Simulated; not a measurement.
# Sc4Sn8, r2SCAN: a self-consistent calculation at fixed positions

Program: an electronic-structure code (development build), plane waves with its own PAW datasets. The cell is a slab in vacuum. It was generated, and needn't be a real material.

## Input

Lengths are in Å, energies in eV and positions fractional. Keys for the starting density, mixing and convergence are left out.

```yaml
crystal:
  lattice:
    - [4.272358, 0.0, 0.0]
    - [2.42213, 15.628884, 0.0]
    - [0.0, 0.0, 21.07903393]
  atoms:
    - { symbol: Sc, position: [0.183895, 0.602776, 0.40324429] }
    - { symbol: Sc, position: [0.467285, 0.123543, 0.55843066] }
    - { symbol: Sc, position: [0.790261, 0.405679, 0.42741055] }
    - { symbol: Sc, position: [0.55504, 0.914734, 0.47753044] }
    - { symbol: Sn, position: [0.044708, 0.962447, 0.5780163] }
    - { symbol: Sn, position: [0.302275, 0.458578, 0.52937224] }
    - { symbol: Sn, position: [0.974612, 0.07642, 0.45707436] }
    - { symbol: Sn, position: [0.725915, 0.590677, 0.51340058] }
    - { symbol: Sn, position: [0.380065, 0.254104, 0.44369702] }
    - { symbol: Sn, position: [0.628932, 0.785579, 0.59675571] }
    - { symbol: Sn, position: [0.14143, 0.766024, 0.49133516] }
    - { symbol: Sn, position: [0.88934, 0.279856, 0.54510829] }
kpoints:
  mp_grid: { grid: [4, 2, 1], shift: [0.5, 0.0, 0.0] }
magnetization:
  spin_polarized: false
scf:
  occupations: { method: fermi_dirac }
  lower_state_search: "off"
hamiltonian:
  pseudopotentials: { kind: paw }
  xc: r2scan
efield:
  axis: 3
  dipole_correction: true
basis:
  ecutwfc: 500
```

## Result

- Free energy: -56867.5861 eV per cell, -4738.9655 eV per atom (its zero depends on the PAW datasets)
- Energy extrapolated to zero smearing: -56867.3743 eV per cell
- Valence electrons: 156
- k-points at the start of the run: 4
- Spin: not polarised

Electrons near each atom are the smooth valence density's integral over a sphere (radii in Å: Sc 1.40, Sn 1.40). The spheres may overlap, only waves up to 11 Å⁻¹ are summed, and the values aren't ionic charges.

| Atom | Electrons |
|---|---|
| Sc 1 | 9.22 |
| Sc 2 | 9.27 |
| Sc 3 | 9.26 |
| Sc 4 | 9.28 |
| Sn 5 | 12.17 |
| Sn 6 | 12.18 |
| Sn 7 | 12.16 |
| Sn 8 | 12.16 |
| Sn 9 | 12.17 |
| Sn 10 | 12.06 |
| Sn 11 | 12.19 |
| Sn 12 | 12.15 |

Long-wave Fourier components of the smooth valence density, as the integral over the cell of the density times exp(-iG·r), in electrons:

| h k l | d, Å | Re | Im |
|---|---|---|---|
| 0 0 1 | 21.079 | -144 | 4.22 |
| 0 1 0 | 15.629 | 1.61 | -1.02 |
| 0 1 1 | 12.555 | -7.83 | 12.9 |
| 0 1 -1 | 12.555 | 5.31 | -8.45 |
| 0 0 2 | 10.540 | 111 | -6.95 |
| 0 1 2 | 8.738 | 10.5 | -20.8 |
| 0 1 -2 | 8.738 | -10.2 | 11.5 |
| 0 2 0 | 7.814 | -2.02 | 1.98 |
| 0 2 1 | 7.327 | -4.96 | -4.30 |
| 0 2 -1 | 7.327 | 7.89 | 0.98 |
| 0 0 3 | 7.026 | -68.9 | 7.35 |
| 0 1 3 | 6.409 | -8.16 | 19.6 |
| 0 1 -3 | 6.409 | 11.6 | -8.03 |
| 0 2 2 | 6.277 | 9.72 | 4.12 |

This state isn't known to be the ground state.
